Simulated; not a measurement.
# Sn2Ir2, PBE: a self-consistent calculation at fixed positions

Program: an electronic-structure code (development build), plane waves with its own PAW datasets. The cell matches entry 1522618 of the Crystallography Open Database, at 1.012 times its volume per atom.

## Input

Lengths are in Å, energies in eV and positions fractional. Keys for the starting density, mixing and convergence are left out.

```yaml
crystal:
  lattice:
    - [3.99547825, 0.0, 0.0]
    - [-1.99773912, 3.46018455, 0.0]
    - [0.0, 0.0, 5.57760732]
  atoms:
    - { symbol: Sn, position: [0.3333, 0.6667, 0.25] }
    - { symbol: Sn, position: [0.6666, 0.3333, 0.75] }
    - { symbol: Ir, position: [0.0, 0.0, 0.0] }
    - { symbol: Ir, position: [0.0, 0.0, 0.5] }
kpoints:
  mp_grid: { grid: [5, 5, 3], shift: [0.0, 0.0, 0.0] }
magnetization:
  spin_polarized: false
scf:
  occupations: { method: fermi_dirac }
  lower_state_search: "off"
hamiltonian:
  pseudopotentials: { kind: paw }
  xc: pbe
basis:
  ecutwfc: 420
```

## Result

- Free energy: -35919.7487 eV per cell, -8979.9372 eV per atom (its zero depends on the PAW datasets)
- Energy extrapolated to zero smearing: -35919.7052 eV per cell
- Valence electrons: 62
- k-points at the start of the run: 18
- Spin: not polarised

Electrons near each atom are the smooth valence density's integral over a sphere (radii in Å: Sn 1.40, Ir 1.40). The spheres may overlap, only waves up to 11 Å⁻¹ are summed, and the values aren't ionic charges.

| Atom | Electrons |
|---|---|
| Sn 1 | 12.45 |
| Sn 2 | 12.45 |
| Ir 3 | 16.14 |
| Ir 4 | 16.14 |

Long-wave Fourier components of the smooth valence density, as its integral over the cell times exp(-iG·r), in electrons:

| h k l | d, Å | Re | Im |
|---|---|---|---|
| 1 0 0 | 3.460 | 13.5 | 0.00 |
| 1 -1 0 | 3.460 | 13.5 | 0.00 |
| 0 1 0 | 3.460 | 13.5 | 0.00 |
| 1 0 1 | 2.940 | -13.8 | 0.00 |
| 1 0 -1 | 2.940 | 13.8 | 0.00 |
| 1 -1 1 | 2.940 | 13.8 | 0.00 |
| 1 -1 -1 | 2.940 | -13.8 | 0.00 |
| 0 1 1 | 2.940 | 13.8 | 0.00 |
| 0 1 -1 | 2.940 | -13.8 | 0.00 |
| 0 0 2 | 2.789 | 3.24 | 0.00 |
| 1 0 2 | 2.171 | 18.9 | 0.00 |
| 1 0 -2 | 2.171 | 18.9 | 0.00 |
| 1 -1 2 | 2.171 | 18.9 | 0.00 |
| 1 -1 -2 | 2.171 | 18.9 | 0.00 |

This state isn't known to be the ground state.
